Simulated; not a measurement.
# Sb2I6, PBE: a self-consistent calculation at fixed positions

Program: an electronic-structure code (development build), plane waves with its own PAW datasets. The cell is strained, with displaced atoms. It was generated, and needn't be a real material.

## Input

Lengths are in Å, energies in eV and positions fractional. Keys for the starting density, mixing and convergence are left out.

```yaml
crystal:
  lattice:
    - [3.644687, 6.30953, -0.008524]
    - [-3.644419, 6.309375, 0.000324]
    - [-0.008329, -4.210711, 6.785717]
  atoms:
    - { symbol: Sb, position: [0.199699, 0.162231, 0.544365] }
    - { symbol: Sb, position: [0.82555, 0.786435, 0.461633] }
    - { symbol: I, position: [0.412805, 0.085678, 0.243805] }
    - { symbol: I, position: [0.746298, 0.439579, 0.253784] }
    - { symbol: I, position: [0.075014, 0.727303, 0.273279] }
    - { symbol: I, position: [0.575758, 0.937298, 0.753559] }
    - { symbol: I, position: [0.249785, 0.584154, 0.740709] }
    - { symbol: I, position: [0.939245, 0.243135, 0.759994] }
kpoints:
  mp_grid: { grid: [3, 3, 3], shift: [0.0, 0.0, 0.0] }
magnetization:
  spin_polarized: false
scf:
  occupations: { method: fermi_dirac }
  lower_state_search: "off"
hamiltonian:
  pseudopotentials: { kind: paw }
  xc: pbe
basis:
  ecutwfc: 420
```

## Result

- Free energy: -58047.4834 eV per cell, -7255.9354 eV per atom (its zero depends on the PAW datasets)
- Energy extrapolated to zero smearing: -58047.4834 eV per cell
- Valence electrons: 132
- k-points at the start of the run: 14
- Spin: not polarised

Electrons near each atom are the smooth valence density's integral over a sphere (radii in Å: Sb 1.40, I 1.40). The spheres may overlap, only waves up to 11 Å⁻¹ are summed, and the values aren't ionic charges.

| Atom | Electrons |
|---|---|
| Sb 1 | 13.00 |
| Sb 2 | 13.16 |
| I 3 | 15.08 |
| I 4 | 15.20 |
| I 5 | 15.16 |
| I 6 | 15.16 |
| I 7 | 15.09 |
| I 8 | 15.10 |

Long-wave Fourier components of the smooth valence density, as its integral over the cell times exp(-iG·r), in electrons:

| h k l | d, Å | Re | Im |
|---|---|---|---|
| 0 0 1 | 6.783 | -26.9 | 0.58 |
| 0 1 0 | 6.031 | 7.94 | 1.43 |
| 1 1 -1 | 6.029 | 11.2 | -5.14 |
| 1 0 0 | 6.024 | 10.5 | -2.92 |
| 1 0 -1 | 5.370 | -19.3 | 1.88 |
| 0 1 -1 | 5.360 | -15.3 | -10.4 |
| 1 1 0 | 5.359 | -22.3 | -0.69 |
| 0 1 1 | 3.964 | 1.71 | 0.53 |
| 1 1 -2 | 3.963 | -0.51 | -2.47 |
| 1 0 1 | 3.956 | -1.92 | 2.08 |
| 1 -1 0 | 3.644 | -14.0 | -5.61 |
| 2 1 -1 | 3.643 | -20.1 | -0.51 |
| 1 2 -1 | 3.643 | -10.4 | 6.81 |
| 1 0 -2 | 3.425 | 16.7 | -3.77 |

This state isn't known to be the ground state.
